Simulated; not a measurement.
# Ba4B24, a composed functional: a self-consistent calculation at fixed positions

Program: an electronic-structure code (development build), plane waves with its own PAW datasets. The cell is strained, with displaced atoms. It was generated, and needn't be a real material.

## Input

Lengths are in Å, energies in eV and positions fractional. Keys for the starting density, mixing and convergence are left out.

```yaml
crystal:
  lattice:
    - [4.258962, -0.040091, -4.331555]
    - [-0.112845, 8.722459, -0.032663]
    - [4.286628, -0.072754, 4.359221]
  atoms:
    - { symbol: Ba, position: [0.984718, 5.0e-05, 0.03286] }
    - { symbol: Ba, position: [0.983088, 0.522263, 0.019258] }
    - { symbol: Ba, position: [0.497453, 0.002762, 0.489618] }
    - { symbol: Ba, position: [0.4665, 0.514634, 0.510179] }
    - { symbol: B, position: [0.35215, 0.233234, 0.83657] }
    - { symbol: B, position: [0.35079, 0.759155, 0.851125] }
    - { symbol: B, position: [0.870458, 0.262878, 0.35214] }
    - { symbol: B, position: [0.863647, 0.762709, 0.350149] }
    - { symbol: B, position: [0.01719, 0.124562, 0.501977] }
    - { symbol: B, position: [0.996888, 0.594525, 0.498645] }
    - { symbol: B, position: [0.503833, 0.115074, 0.998393] }
    - { symbol: B, position: [0.502203, 0.591661, 0.004117] }
    - { symbol: B, position: [0.177773, 0.240693, 0.674297] }
    - { symbol: B, position: [0.150264, 0.752893, 0.649546] }
    - { symbol: B, position: [0.639504, 0.269852, 0.155878] }
    - { symbol: B, position: [0.6101, 0.738216, 0.150448] }
    - { symbol: B, position: [0.983194, 0.399622, 0.501229] }
    - { symbol: B, position: [0.021858, 0.911851, 0.50315] }
    - { symbol: B, position: [0.521399, 0.403857, 0.008734] }
    - { symbol: B, position: [0.482767, 0.910598, 0.986328] }
    - { symbol: B, position: [0.1416, 0.26777, 0.318056] }
    - { symbol: B, position: [0.135874, 0.721942, 0.367408] }
    - { symbol: B, position: [0.66316, 0.229773, 0.865702] }
    - { symbol: B, position: [0.666036, 0.764988, 0.820387] }
    - { symbol: B, position: [0.38222, 0.228391, 0.143404] }
    - { symbol: B, position: [0.374439, 0.759054, 0.138101] }
    - { symbol: B, position: [0.877315, 0.253497, 0.631194] }
    - { symbol: B, position: [0.85462, 0.750022, 0.628521] }
kpoints:
  mp_grid: { grid: [3, 2, 3], shift: [0.5, 0.0, 0.0] }
magnetization:
  spin_polarized: false
scf:
  occupations: { method: fermi_dirac }
  lower_state_search: "off"
hamiltonian:
  pseudopotentials: { kind: paw }
  xc: { exchange: { rpbe: 0.38, slater: 0.62 }, correlation: lyp }
basis:
  ecutwfc: 420
```

## Result

- Free energy: -26813.4502 eV per cell, -957.6232 eV per atom (its zero depends on the PAW datasets)
- Energy extrapolated to zero smearing: -26813.4052 eV per cell
- Valence electrons: 112
- k-points at the start of the run: 10
- Spin: not polarised

Electrons near each atom are the smooth valence density's integral over a sphere (radii in Å: Ba 1.40, B 1.15). The spheres may overlap, only waves up to 11 Å⁻¹ are summed, and the values aren't ionic charges.

| Atom | Electrons |
|---|---|
| Ba 1 | 7.43 |
| Ba 2 | 7.44 |
| Ba 3 | 7.42 |
| Ba 4 | 7.44 |
| B 5 | 3.51 |
| B 6 | 3.31 |
| B 7 | 3.64 |
| B 8 | 3.30 |
| B 9 | 3.47 |
| B 10 | 3.44 |
| B 11 | 3.82 |
| B 12 | 3.27 |
| B 13 | 3.39 |
| B 14 | 3.36 |
| B 15 | 3.56 |
| B 16 | 3.50 |
| B 17 | 3.48 |
| B 18 | 3.04 |
| B 19 | 3.26 |
| B 20 | 3.19 |
| B 21 | 3.13 |
| B 22 | 3.41 |
| B 23 | 3.19 |
| B 24 | 2.98 |
| B 25 | 3.58 |
| B 26 | 3.59 |
| B 27 | 3.51 |
| B 28 | 3.45 |

Long-wave Fourier components of the smooth valence density, as its integral over the cell times exp(-iG·r), in electrons:

| h k l | d, Å | Re | Im |
|---|---|---|---|
| 0 1 0 | 8.720 | 0.10 | 0.89 |
| 0 0 1 | 6.112 | -0.41 | -2.28 |
| 1 0 0 | 6.073 | -0.13 | -0.65 |
| 0 1 -1 | 5.062 | 1.34 | -0.98 |
| 1 -1 0 | 5.015 | -1.31 | -0.29 |
| 1 1 0 | 4.953 | -0.75 | 0.06 |
| 0 1 1 | 4.950 | 0.30 | -0.15 |
| 0 2 0 | 4.360 | -5.45 | -3.36 |
| 1 0 -1 | 4.345 | -7.55 | 3.91 |
| 1 0 1 | 4.272 | -5.67 | 0.85 |
| 1 1 -1 | 3.901 | 0.81 | 0.76 |
| 1 -1 -1 | 3.878 | -0.01 | -3.19 |
| 1 -1 1 | 3.876 | -0.07 | -1.98 |
| 1 1 1 | 3.797 | 0.61 | -0.55 |

This state isn't known to be the ground state.
